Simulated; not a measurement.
# MgRh6As4, LDA with spin-orbit coupling: a self-consistent calculation at fixed positions

Program: an electronic-structure code (development build), plane waves with its own PAW datasets. The cell is strained, with displaced atoms. It was generated, and needn't be a real material.

## Input

Lengths are in Å, energies in eV and positions fractional. Keys for the starting density, mixing and convergence are left out.

```yaml
crystal:
  lattice:
    - [3.623416, 6.225963, -0.034995]
    - [-3.633652, 6.231872, -0.033455]
    - [-0.000765, -0.019632, 3.617757]
  atoms:
    - { symbol: Mg, position: [0.006405, 0.99908, 0.974928] }
    - { symbol: Rh, position: [0.529712, 0.941783, 0.000738] }
    - { symbol: Rh, position: [0.919624, 0.545101, 0.966651] }
    - { symbol: Rh, position: [0.530849, 0.51843, 0.004068] }
    - { symbol: Rh, position: [0.175095, 0.61789, 0.499502] }
    - { symbol: Rh, position: [0.584813, 0.208374, 0.477863] }
    - { symbol: Rh, position: [0.209507, 0.200113, 0.543781] }
    - { symbol: As, position: [0.33423, 0.34553, 0.014151] }
    - { symbol: As, position: [0.82236, 0.372197, 0.487036] }
    - { symbol: As, position: [0.387091, 0.808306, 0.463015] }
    - { symbol: As, position: [0.823988, 0.819469, 0.497296] }
kpoints:
  mp_grid: { grid: [3, 3, 5], shift: [0.0, 0.0, 0.0] }
magnetization:
  noncollinear: true
  spin_orbit: true
scf:
  occupations: { method: fermi_dirac }
hamiltonian:
  pseudopotentials: { kind: paw_fr }
  xc: lda
basis:
  ecutwfc: 420
```

## Result

- Free energy: -58684.2223 eV per cell, -5334.9293 eV per atom (its zero depends on the PAW datasets)
- Energy extrapolated to zero smearing: -58684.1435 eV per cell
- Valence electrons: 172
- k-points at the start of the run: 23
- Spin: spinor wavefunctions, with every site's spin moment under 0.01 μB

Electrons near each atom are the smooth valence density's integral over a sphere (radii in Å: Mg 1.40, Rh 1.40, As 1.40). The spheres may overlap, only waves up to 11 Å⁻¹ are summed, and the values aren't ionic charges.

| Atom | Electrons |
|---|---|
| Mg 1 | 8.86 |
| Rh 2 | 16.52 |
| Rh 3 | 16.53 |
| Rh 4 | 16.59 |
| Rh 5 | 16.67 |
| Rh 6 | 16.66 |
| Rh 7 | 16.57 |
| As 8 | 15.04 |
| As 9 | 14.47 |
| As 10 | 14.44 |
| As 11 | 14.68 |

Long-wave Fourier components of the smooth valence density, as its integral over the cell times exp(-iG·r), in electrons:

| h k l | d, Å | Re | Im |
|---|---|---|---|
| 0 1 0 | 6.275 | -15.5 | -3.38 |
| 1 0 0 | 6.266 | -15.0 | -4.02 |
| 1 1 0 | 6.229 | -15.9 | 7.46 |
| 1 -1 0 | 3.628 | -5.45 | -6.31 |
| 0 0 1 | 3.618 | -14.2 | 0.32 |
| 1 2 0 | 3.607 | -8.31 | -1.16 |
| 2 1 0 | 3.602 | -4.27 | 0.48 |
| 1 1 -1 | 3.143 | -7.25 | 1.68 |
| 0 1 -1 | 3.141 | -10.5 | 1.96 |
| 1 0 -1 | 3.141 | -11.5 | -4.40 |
| 0 2 0 | 3.138 | -0.48 | 10.5 |
| 2 0 0 | 3.133 | 6.84 | 11.9 |
| 0 1 1 | 3.127 | -6.78 | 1.71 |
| 1 0 1 | 3.125 | -8.98 | 10.4 |

This state isn't known to be the ground state.
